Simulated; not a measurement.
# Hg4Ce2Se6, a composed functional: a self-consistent calculation at fixed positions

Program: an electronic-structure code (development build), plane waves with its own PAW datasets. The cell is a known structure type with other elements put in, then strained and with its atoms displaced. It was generated, and needn't be a real material.

## Input

Lengths are in Å, energies in eV and positions fractional. Keys for the starting density, mixing and convergence are left out.

```yaml
crystal:
  lattice:
    - [4.198635, 0.037084, -0.07507]
    - [2.032453, -7.612832, -0.23048]
    - [0.194318, -0.276989, -10.766557]
  atoms:
    - { symbol: Hg, position: [0.423655, 0.115928, 0.75835] }
    - { symbol: Hg, position: [0.540549, 0.907271, 0.250078] }
    - { symbol: Ce, position: [0.982383, 0.994631, 0.991021] }
    - { symbol: Ce, position: [0.026623, 0.001477, 0.50418] }
    - { symbol: Hg, position: [0.736349, 0.510367, 0.740213] }
    - { symbol: Hg, position: [0.251461, 0.473878, 0.2464] }
    - { symbol: Se, position: [0.359878, 0.241351, 0.949749] }
    - { symbol: Se, position: [0.616476, 0.739088, 0.450546] }
    - { symbol: Se, position: [0.611002, 0.764496, 0.049182] }
    - { symbol: Se, position: [0.356709, 0.266063, 0.565148] }
    - { symbol: Se, position: [0.03432, 0.86636, 0.746086] }
    - { symbol: Se, position: [0.934691, 0.116775, 0.241184] }
kpoints:
  mp_grid: { grid: [5, 3, 2], shift: [0.0, 0.5, 0.5] }
magnetization:
  spin_polarized: false
scf:
  occupations: { method: fermi_dirac }
  lower_state_search: "off"
hamiltonian:
  pseudopotentials: { kind: paw }
  xc: { exchange: slater, correlation: pbe }
basis:
  ecutwfc: 420
```

## Result

- Free energy: -98452.4138 eV per cell, -8204.3678 eV per atom (its zero depends on the PAW datasets)
- Energy extrapolated to zero smearing: -98452.3437 eV per cell
- Valence electrons: 200
- k-points at the start of the run: 15
- Spin: not polarised

Electrons near each atom are the smooth valence density's integral over a sphere (radii in Å: Hg 1.40, Ce 1.40, Se 1.40). The spheres may overlap, only waves up to 11 Å⁻¹ are summed, and the values aren't ionic charges.

| Atom | Electrons |
|---|---|
| Hg 1 | 18.88 |
| Hg 2 | 18.80 |
| Ce 3 | 9.38 |
| Ce 4 | 9.28 |
| Hg 5 | 18.42 |
| Hg 6 | 18.43 |
| Se 7 | 15.14 |
| Se 8 | 14.97 |
| Se 9 | 15.06 |
| Se 10 | 15.08 |
| Se 11 | 14.95 |
| Se 12 | 15.00 |

Long-wave Fourier components of the smooth valence density, as its integral over the cell times exp(-iG·r), in electrons:

| h k l | d, Å | Re | Im |
|---|---|---|---|
| 0 0 1 | 10.751 | 1.24 | 2.39 |
| 0 1 0 | 7.623 | 33.1 | -2.53 |
| 0 1 1 | 6.375 | 22.1 | -4.21 |
| 0 1 -1 | 6.073 | -9.85 | 0.76 |
| 0 0 2 | 5.375 | -35.0 | -4.71 |
| 0 1 2 | 4.503 | 1.51 | 7.34 |
| 0 1 -2 | 4.290 | 3.66 | 1.32 |
| 1 0 0 | 4.065 | -27.4 | -4.39 |
| 1 1 0 | 4.026 | -31.6 | -0.74 |
| 1 1 1 | 3.832 | -4.34 | 2.62 |
| 1 0 1 | 3.830 | -0.58 | 1.63 |
| 0 2 0 | 3.811 | -0.09 | 3.80 |
| 1 0 -1 | 3.776 | -1.28 | -1.47 |
| 1 1 -1 | 3.712 | -1.24 | 3.54 |

This state isn't known to be the ground state.
